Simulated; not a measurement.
# Co2F4, r2SCAN +U: a self-consistent calculation at fixed positions

Program: an electronic-structure code (development build), plane waves with its own PAW datasets. The cell is a known structure type with other elements put in, at an estimated volume. It was generated, and needn't be a real material.

## Input

Lengths are in Å, energies in eV and positions fractional. Keys for the starting density, mixing and convergence are left out.

```yaml
crystal:
  lattice:
    - [4.564882, 0.0, 0.0]
    - [0.0, 4.564882, 0.0]
    - [0.0, 0.0, 3.041216]
  atoms:
    - { symbol: Co, position: [0.0, 0.0, 0.0] }
    - { symbol: Co, position: [0.5, 0.5, 0.5] }
    - { symbol: F, position: [0.303, 0.303, 0.0] }
    - { symbol: F, position: [0.197, 0.803, 0.5] }
    - { symbol: F, position: [0.697, 0.697, 0.0] }
    - { symbol: F, position: [0.803, 0.197, 0.5] }
kpoints:
  mp_grid: { grid: [4, 4, 6], shift: [0.0, 0.0, 0.0] }
magnetization:
  spin_polarized: true
scf:
  occupations: { method: fermi_dirac }
hamiltonian:
  pseudopotentials: { kind: paw }
  xc: r2scan
  hubbard:
    projectors: atomic
    sites: [{ species: Co, l: d, u_eff: 3.34 }]
    double_counting: amf
basis:
  ecutwfc: 500
```

## Result

- Free energy: -13506.9967 eV per cell, -2251.1661 eV per atom (its zero depends on the PAW datasets)
- Energy extrapolated to zero smearing: -13506.9967 eV per cell
- Valence electrons: 62
- k-points at the start of the run: 52 (the crystal's symmetry wasn't imposed)
- Spin: collinear
- Total spin moment of the cell: about 2.0 μB

Electrons near each atom are the smooth valence density's integral over a sphere (radii in Å: Co 1.39, F 0.96). The spheres may overlap, only waves up to 11 Å⁻¹ are summed, and the values aren't ionic charges. The spin moments are the program's own, from other spheres that don't overlap.

| Atom | Electrons | Spin moment, μB |
|---|---|---|
| Co 1 | 16.84 | 0.88 |
| Co 2 | 16.84 | 0.88 |
| F 3 | 6.81 | 0.04 |
| F 4 | 6.81 | 0.04 |
| F 5 | 6.81 | 0.04 |
| F 6 | 6.81 | 0.04 |

Long-wave Fourier components of the smooth valence density, as its integral over the cell times exp(-iG·r), in electrons:

| h k l | d, Å | Re | Im |
|---|---|---|---|
| 1 1 0 | 3.228 | 28.1 | 0.00 |
| 1 -1 0 | 3.228 | 28.1 | 0.00 |
| 0 1 1 | 2.531 | 16.2 | 0.00 |
| 0 1 -1 | 2.531 | 16.2 | 0.00 |
| 1 0 1 | 2.531 | 16.2 | 0.00 |
| 1 0 -1 | 2.531 | 16.2 | 0.00 |
| 0 2 0 | 2.282 | 6.94 | 0.00 |
| 2 0 0 | 2.282 | 7.07 | 0.00 |
| 1 1 1 | 2.213 | -15.8 | 0.00 |
| 1 1 -1 | 2.213 | -15.8 | 0.00 |
| 1 -1 1 | 2.213 | 15.8 | 0.00 |
| 1 -1 -1 | 2.213 | 15.8 | 0.00 |
| 1 2 0 | 2.042 | 9.66 | 0.00 |
| 1 -2 0 | 2.042 | -9.66 | 0.00 |

This state isn't known to be the ground state.
